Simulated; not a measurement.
# Li2PbRuS4, a composed functional +U: a self-consistent calculation at fixed positions

Program: an electronic-structure code (development build), plane waves with its own PAW datasets. The cell is a known structure type with other elements put in, at an estimated volume. It was generated, and needn't be a real material.

## Input

Lengths are in Å, energies in eV and positions fractional. Keys for the starting density, mixing and convergence are left out.

```yaml
crystal:
  lattice:
    - [-3.245616, 3.245616, 3.884262]
    - [3.245616, -3.245616, 3.884262]
    - [3.245616, 3.245616, -3.884262]
  atoms:
    - { symbol: Li, position: [0.75, 0.25, 0.5] }
    - { symbol: Li, position: [0.25, 0.75, 0.5] }
    - { symbol: Pb, position: [0.5, 0.5, 0.0] }
    - { symbol: Ru, position: [0.0, 0.0, 0.0] }
    - { symbol: S, position: [0.34781, 0.34781, 0.38182] }
    - { symbol: S, position: [0.65219, 0.03401, 0.0] }
    - { symbol: S, position: [0.96599, 0.96599, 0.61818] }
    - { symbol: S, position: [0.03401, 0.65219, 0.0] }
kpoints:
  mp_grid: { grid: [4, 4, 4], shift: [0.5, 0.5, 0.5] }
magnetization:
  spin_polarized: false
scf:
  occupations: { method: gaussian, width: 0.0406 }
  lower_state_search: "off"
hamiltonian:
  pseudopotentials: { kind: paw }
  xc: { exchange: r2scan, correlation: pbesol }
  hubbard:
    projectors: all-electron-ortho-atomic
    sites: [{ species: Ru, l: d, u_eff: 1.18 }]
total_charge: 1
basis:
  ecutwfc: 500
```

## Result

- Free energy: -21890.4459 eV per cell, -2736.3057 eV per atom (its zero depends on the PAW datasets)
- Energy extrapolated to zero smearing: -21890.4442 eV per cell
- Valence electrons: 59
- k-points at the start of the run: 11
- Spin: not polarised

Electrons near each atom are the smooth valence density's integral over a sphere (radii in Å: Li 1.40, Pb 1.40, Ru 1.40, S 1.32). The spheres may overlap, only waves up to 11 Å⁻¹ are summed, and the values aren't ionic charges.

| Atom | Electrons |
|---|---|
| Li 1 | 2.74 |
| Li 2 | 2.74 |
| Pb 3 | 11.68 |
| Ru 4 | 15.75 |
| S 5 | 5.45 |
| S 6 | 5.45 |
| S 7 | 5.45 |
| S 8 | 5.45 |

Eigenvalues of the Hubbard occupation matrices (for one spin):

- Ru 4 4d: 0.56 0.56 0.56 0.87 0.89

Long-wave Fourier components of the smooth valence density, as its integral over the cell times exp(-iG·r), in electrons:

| h k l | d, Å | Re | Im |
|---|---|---|---|
| 1 0 -1 | 4.981 | 5.94 | 0.00 |
| 0 1 0 | 4.981 | 5.94 | 0.00 |
| 0 1 -1 | 4.981 | 5.94 | 0.00 |
| 1 0 0 | 4.981 | 5.94 | 0.00 |
| 0 0 1 | 4.590 | 20.5 | 0.00 |
| 1 -1 0 | 4.590 | 20.5 | 0.00 |
| 1 1 -1 | 3.884 | 10.7 | 0.00 |
| 1 -1 -1 | 3.246 | 13.3 | 0.00 |
| 1 -1 1 | 3.246 | 13.3 | 0.00 |
| 0 2 -1 | 2.965 | 20.0 | -8.27 |
| 1 1 0 | 2.965 | 20.0 | 8.27 |
| 1 1 -2 | 2.965 | 20.0 | 8.27 |
| 2 0 -1 | 2.965 | 20.0 | -8.27 |
| 2 -1 -1 | 2.719 | 0.68 | -4.67 |

This state isn't known to be the ground state.
